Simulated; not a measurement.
# Dy4S8Cu4, r2SCAN: a self-consistent calculation at fixed positions

Program: an electronic-structure code (development build), plane waves with its own PAW datasets. The cell is a known structure type with other elements put in, at an estimated volume. It was generated, and needn't be a real material.

## Input

Lengths are in Å, energies in eV and positions fractional. Keys for the starting density, mixing and convergence are left out.

```yaml
crystal:
  lattice:
    - [6.532407, 0.0, 0.0]
    - [0.0, 7.207178, 0.0]
    - [-1.034758, 0.0, 6.760613]
  atoms:
    - { symbol: Dy, position: [0.80782, 0.05306, 0.19776] }
    - { symbol: Dy, position: [0.19218, 0.55306, 0.30224] }
    - { symbol: Dy, position: [0.19218, 0.94694, 0.80224] }
    - { symbol: Dy, position: [0.80782, 0.44694, 0.69776] }
    - { symbol: S, position: [0.4113, 0.616, 0.7197] }
    - { symbol: S, position: [0.5887, 0.116, 0.7803] }
    - { symbol: S, position: [0.5887, 0.384, 0.2803] }
    - { symbol: S, position: [0.4113, 0.884, 0.2197] }
    - { symbol: Cu, position: [0.41293, 0.15529, 0.43545] }
    - { symbol: Cu, position: [0.58707, 0.65529, 0.06455] }
    - { symbol: Cu, position: [0.58707, 0.84471, 0.56455] }
    - { symbol: Cu, position: [0.41293, 0.34471, 0.93545] }
    - { symbol: S, position: [0.0856, 0.228, 0.5014] }
    - { symbol: S, position: [0.9144, 0.728, 0.9986] }
    - { symbol: S, position: [0.9144, 0.772, 0.4986] }
    - { symbol: S, position: [0.0856, 0.272, 0.0014] }
kpoints:
  mp_grid: { grid: [3, 3, 3], shift: [0.5, 0.0, 0.0] }
magnetization:
  spin_polarized: false
scf:
  occupations: { method: fermi_dirac, width: 0.0908 }
  lower_state_search: standard
hamiltonian:
  pseudopotentials: { kind: paw }
  xc: r2scan
basis:
  ecutwfc: 500
```

## Result

- Free energy: -76249.3708 eV per cell, -4765.5857 eV per atom (its zero depends on the PAW datasets)
- Energy extrapolated to zero smearing: -76248.8811 eV per cell
- Valence electrons: 204
- k-points at the start of the run: 10
- Spin: not polarised

Electrons near each atom are the smooth valence density's integral over a sphere (radii in Å: Dy 1.40, S 1.32, Cu 1.40). The spheres may overlap, only waves up to 11 Å⁻¹ are summed, and the values aren't ionic charges.

| Atom | Electrons |
|---|---|
| Dy 1 | 17.69 |
| Dy 2 | 17.69 |
| Dy 3 | 17.69 |
| Dy 4 | 17.69 |
| S 5 | 5.42 |
| S 6 | 5.42 |
| S 7 | 5.42 |
| S 8 | 5.42 |
| Cu 9 | 18.59 |
| Cu 10 | 18.59 |
| Cu 11 | 18.59 |
| Cu 12 | 18.59 |
| S 13 | 5.42 |
| S 14 | 5.42 |
| S 15 | 5.42 |
| S 16 | 5.42 |

Long-wave Fourier components of the smooth valence density, as the integral over the cell of the density times exp(-iG·r), in electrons:

| h k l | d, Å | Re | Im |
|---|---|---|---|
| 1 0 0 | 6.457 | -35.4 | 0.00 |
| 0 1 1 | 4.931 | -15.2 | 0.00 |
| 0 1 -1 | 4.931 | -15.2 | 0.00 |
| 1 1 0 | 4.809 | -12.4 | 0.00 |
| 1 -1 0 | 4.809 | 12.4 | 0.00 |
| 1 1 -1 | 4.146 | -5.51 | 0.00 |
| 1 -1 -1 | 4.146 | -5.51 | 0.00 |
| 1 1 1 | 3.726 | 65.7 | 0.00 |
| 1 -1 1 | 3.726 | 65.7 | 0.00 |
| 0 2 0 | 3.604 | 9.09 | 0.00 |
| 2 0 0 | 3.229 | -0.88 | 0.00 |
| 1 0 -2 | 3.200 | -80.5 | 0.00 |
| 0 2 1 | 3.180 | -41.1 | 0.00 |
| 0 2 -1 | 3.180 | 41.1 | 0.00 |

This state isn't known to be the ground state. Spin polarisation was switched off, and a magnetic state may lie much lower.
